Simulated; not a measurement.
# PtSi, a composed functional: a self-consistent calculation at fixed positions

Program: an electronic-structure code (development build), plane waves with its own PAW datasets. The cell is a known structure type with other elements put in, at an estimated volume. It was generated, and needn't be a real material.

## Input

Lengths are in Å, energies in eV and positions fractional. Keys for the starting density, mixing and convergence are left out.

```yaml
crystal:
  lattice:
    - [2.824427, 0.0, 0.0]
    - [0.0, 2.824427, 0.0]
    - [0.0, 0.0, 3.866663]
  atoms:
    - { symbol: Pt, position: [0.5, 0.5, 0.5] }
    - { symbol: Si, position: [0.0, 0.0, 0.0] }
kpoints:
  mp_grid: { grid: [4, 4, 3], shift: [0, 0, 0] }
magnetization:
  spin_polarized: false
scf:
  occupations: { method: gaussian, width: 0.0462 }
hamiltonian:
  pseudopotentials: { kind: paw }
  xc:
    exchange: pbe
    correlation: pbe
    exx: { coeff: 0.465, omega: 0.277 }
basis:
  ecutwfc: 420
```

## Result

The hybrid ran on the mesh above. Its free energy and density were then corrected to a 6×6×5 mesh, by adding the change that a PBE run showed between the two meshes.

- Free energy: -13163.9690 eV per cell, -6581.9845 eV per atom (its zero depends on the PAW datasets)
- Valence electrons: 22
- k-points at the start of the run: 12
- Spin: not polarised

Electrons near each atom are the smooth valence density's integral over a sphere (radii in Å: Pt 1.40, Si 1.40). The spheres may overlap, only waves up to 11 Å⁻¹ are summed, and the values aren't ionic charges.

| Atom | Electrons |
|---|---|
| Pt 1 | 17.11 |
| Si 2 | 3.16 |

Long-wave Fourier components of the smooth valence density, as the integral over the cell of the density times exp(-iG·r), in electrons:

| h k l | d, Å | Re | Im |
|---|---|---|---|
| 0 0 1 | 3.867 | -11.4 | 0.00 |
| 0 1 0 | 2.824 | -9.50 | 0.00 |
| 1 0 0 | 2.824 | -9.50 | 0.00 |
| 0 1 1 | 2.281 | 8.09 | 0.00 |
| 0 1 -1 | 2.281 | 8.09 | 0.00 |
| 1 0 1 | 2.281 | 8.09 | 0.00 |
| 1 0 -1 | 2.281 | 8.09 | 0.00 |
| 1 1 0 | 1.997 | 6.36 | 0.00 |
| 1 -1 0 | 1.997 | 6.36 | 0.00 |
| 0 0 2 | 1.933 | 5.87 | 0.00 |
| 1 1 1 | 1.774 | -5.19 | 0.00 |
| 1 1 -1 | 1.774 | -5.19 | 0.00 |
| 1 -1 1 | 1.774 | -5.19 | 0.00 |
| 1 -1 -1 | 1.774 | -5.19 | 0.00 |

This state isn't known to be the ground state.
